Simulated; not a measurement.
# Fe2O2Ga2, PBE +U: a self-consistent calculation at fixed positions

Program: an electronic-structure code (development build), plane waves with its own PAW datasets. The cell is a known structure type with other elements put in, then strained and with its atoms displaced. It was generated, and needn't be a real material.

## Input

Lengths are in Å, energies in eV and positions fractional. Keys for the starting density, mixing and convergence are left out.

```yaml
crystal:
  lattice:
    - [3.312469, 0.00804, -0.00282]
    - [0.008018, 3.301562, -0.003147]
    - [-0.005976, -0.006686, 6.992595]
  atoms:
    - { symbol: Fe, position: [0.992739, 0.50305, 0.070207], spin: 4.0 }
    - { symbol: Fe, position: [0.504526, 0.010996, 0.926555], spin: 4.0 }
    - { symbol: O, position: [0.006498, 0.998208, 0.941287] }
    - { symbol: O, position: [0.500061, 0.484173, 0.070061] }
    - { symbol: Ga, position: [0.98979, 0.996132, 0.298959] }
    - { symbol: Ga, position: [0.497494, 0.509676, 0.702945] }
kpoints:
  mp_grid: { grid: [5, 5, 3], shift: [0.0, 0.0, 0.5] }
magnetization:
  spin_polarized: true
scf:
  occupations: { method: fermi_dirac }
hamiltonian:
  pseudopotentials: { kind: paw }
  xc: pbe
  hubbard:
    projectors: all-electron-ortho-atomic
    sites: [{ species: Fe, l: d, u_eff: 2.33 }]
basis:
  ecutwfc: 420
```

## Result

- Free energy: -17650.5765 eV per cell, -2941.7627 eV per atom (its zero depends on the PAW datasets)
- Energy extrapolated to zero smearing: -17650.5208 eV per cell
- Valence electrons: 70
- k-points at the start of the run: 38
- Spin: collinear
- Total spin moment of the cell: about 4.4 μB

Electrons near each atom are the smooth valence density's integral over a sphere (radii in Å: Fe 1.40, O 0.95, Ga 1.40). The spheres may overlap, only waves up to 11 Å⁻¹ are summed, and the values aren't ionic charges. The spin moments are the program's own, from other spheres that don't overlap.

| Atom | Electrons | Spin moment, μB |
|---|---|---|
| Fe 1 | 18.49 | 1.67 |
| Fe 2 | 18.34 | 1.73 |
| O 3 | 6.11 | 0.18 |
| O 4 | 6.11 | 0.20 |
| Ga 5 | 12.03 | 0.00 |
| Ga 6 | 12.07 | -0.01 |

Long-wave Fourier components of the smooth valence density, as its integral over the cell times exp(-iG·r), in electrons:

| h k l | d, Å | Re | Im |
|---|---|---|---|
| 0 0 1 | 6.993 | 30.0 | -0.05 |
| 0 0 2 | 3.496 | 5.56 | 0.05 |
| 1 0 0 | 3.312 | -0.01 | 1.17 |
| 0 1 0 | 3.301 | 0.01 | -0.20 |
| 1 0 -1 | 2.995 | -0.69 | 24.4 |
| 1 0 1 | 2.992 | 0.98 | -23.4 |
| 0 1 -1 | 2.988 | -0.03 | 2.58 |
| 0 1 1 | 2.983 | -0.17 | -4.72 |
| 1 0 -2 | 2.407 | 0.97 | 1.32 |
| 0 1 -2 | 2.403 | -0.39 | -30.8 |
| 1 0 2 | 2.403 | 0.71 | -1.28 |
| 0 1 2 | 2.398 | 0.72 | 28.7 |
| 1 1 0 | 2.344 | 3.36 | 1.28 |
| 1 -1 0 | 2.333 | 3.34 | -0.69 |

This state isn't known to be the ground state.
